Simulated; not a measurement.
# WCl3, ωPBEh: a self-consistent calculation at fixed positions

Program: an electronic-structure code (development build), plane waves with its own PAW datasets. The system is an isolated atom, molecule or cluster in a periodic box.

## Input

Lengths are in Å, energies in eV and positions fractional. Keys for the starting density, mixing and convergence are left out.

```yaml
crystal:
  lattice:
    - [13.405725, 0.0, 0.0]
    - [0.0, 14.111238, 0.0]
    - [0.0, 0.0, 12.478574]
  atoms:
    - { symbol: W, position: [0.445195485, 0.473802217, 0.55588762], spin: 1 }
    - { symbol: Cl, position: [0.388106866, 0.368702877, 0.416942987] }
    - { symbol: Cl, position: [0.388460844, 0.631297123, 0.504134583] }
    - { symbol: Cl, position: [0.611893134, 0.463913985, 0.583057013] }
kpoints:
  mp_grid: { grid: [1, 1, 1], shift: [0, 0, 0] }
magnetization:
  spin_polarized: true
scf:
  occupations: { method: fermi_dirac }
hamiltonian:
  pseudopotentials: { kind: paw }
  xc: wpbeh
basis:
  ecutwfc: 420
```

## Result

- Free energy: -13618.6677 eV per cell, -3404.6669 eV per atom (its zero depends on the PAW datasets)
- Energy extrapolated to zero smearing: -13618.6677 eV per cell
- Valence electrons: 35
- k-points at the start of the run: 1
- Spin: collinear
- Total spin moment of the cell: about 3.0 μB

Electrons near each atom are the smooth valence density's integral over a sphere (radii in Å: W 1.40, Cl 1.28). The spheres may overlap, only waves up to 11 Å⁻¹ are summed, and the values aren't ionic charges. The spin moments are the program's own, from other spheres that don't overlap.

| Atom | Electrons | Spin moment, μB |
|---|---|---|
| W 1 | 12.06 | 1.59 |
| Cl 2 | 6.18 | 0.02 |
| Cl 3 | 6.17 | 0.01 |
| Cl 4 | 6.26 | 0.03 |

Long-wave Fourier components of the smooth valence density, as its integral over the cell times exp(-iG·r), in electrons:

| h k l | d, Å | Re | Im |
|---|---|---|---|
| 0 1 0 | 14.111 | -29.0 | -3.67 |
| 1 0 0 | 13.406 | -28.1 | -8.88 |
| 0 0 1 | 12.479 | -30.9 | 4.58 |
| 1 1 0 | 9.719 | 23.9 | 8.95 |
| 1 -1 0 | 9.719 | 23.3 | 2.82 |
| 0 1 1 | 9.348 | 24.5 | -2.72 |
| 0 1 -1 | 9.348 | 26.8 | 7.84 |
| 1 0 1 | 9.134 | 22.2 | 4.13 |
| 1 0 -1 | 9.134 | 27.5 | 12.4 |
| 1 1 1 | 7.668 | -18.8 | -1.32 |
| 1 1 -1 | 7.668 | -24.1 | -14.2 |
| 1 -1 1 | 7.668 | -19.1 | -0.55 |
| 1 -1 -1 | 7.668 | -21.6 | -6.15 |
| 0 2 0 | 7.056 | 15.9 | 6.52 |

This state isn't known to be the ground state.
